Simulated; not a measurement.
# ZrSe5, r2SCAN: a self-consistent calculation at fixed positions

Program: an electronic-structure code (development build), plane waves with its own PAW datasets. The cell is a known structure type with other elements put in, at an estimated volume. It was generated, and needn't be a real material.

## Input

Lengths are in Å, energies in eV and positions fractional. Keys for the starting density, mixing and convergence are left out.

```yaml
crystal:
  lattice:
    - [0.0, 4.237221, 4.237221]
    - [4.237221, 0.0, 4.237221]
    - [4.237221, 4.237221, 0.0]
  atoms:
    - { symbol: Zr, position: [0.0, 0.0, 0.0] }
    - { symbol: Se, position: [0.25, 0.25, 0.25] }
    - { symbol: Se, position: [0.625, 0.625, 0.625] }
    - { symbol: Se, position: [0.125, 0.625, 0.625] }
    - { symbol: Se, position: [0.625, 0.625, 0.125] }
    - { symbol: Se, position: [0.625, 0.125, 0.625] }
kpoints:
  mp_grid: { grid: [4, 4, 4], shift: [0.0, 0.0, 0.0] }
magnetization:
  spin_polarized: false
scf:
  occupations: { method: methfessel_paxton, width: 0.0221 }
  lower_state_search: "off"
hamiltonian:
  pseudopotentials: { kind: paw }
  xc: r2scan
basis:
  ecutwfc: 500
```

## Result

- Free energy: -31582.2552 eV per cell, -5263.7092 eV per atom (its zero depends on the PAW datasets)
- Energy extrapolated to zero smearing: -31582.2551 eV per cell
- Valence electrons: 92
- k-points at the start of the run: 8
- Spin: not polarised

Electrons near each atom are the smooth valence density's integral over a sphere (radii in Å: Zr 1.40, Se 1.40). The spheres may overlap, only waves up to 11 Å⁻¹ are summed, and the values aren't ionic charges.

| Atom | Electrons |
|---|---|
| Zr 1 | 9.43 |
| Se 2 | 14.72 |
| Se 3 | 14.69 |
| Se 4 | 14.69 |
| Se 5 | 14.69 |
| Se 6 | 14.69 |

Long-wave Fourier components of the smooth valence density, as its integral over the cell times exp(-iG·r), in electrons:

| h k l | d, Å | Re | Im |
|---|---|---|---|
| 0 0 1 | 4.893 | -10.6 | 5.45 |
| 0 1 0 | 4.893 | -10.6 | 5.45 |
| 1 0 0 | 4.893 | -10.6 | 5.45 |
| 1 1 1 | 4.893 | -10.6 | -5.45 |
| 0 1 1 | 4.237 | -5.28 | 0.00 |
| 1 0 1 | 4.237 | -5.28 | 0.00 |
| 1 1 0 | 4.237 | -5.28 | 0.00 |
| 1 2 1 | 2.996 | 16.4 | 0.00 |
| 2 1 1 | 2.996 | 16.4 | 0.00 |
| 0 1 -1 | 2.996 | 16.4 | 0.00 |
| 1 0 -1 | 2.996 | 16.4 | 0.00 |
| 1 1 2 | 2.996 | 16.4 | 0.00 |
| 1 -1 0 | 2.996 | 16.4 | 0.00 |
| 0 1 2 | 2.555 | 18.4 | 23.3 |

This state isn't known to be the ground state.
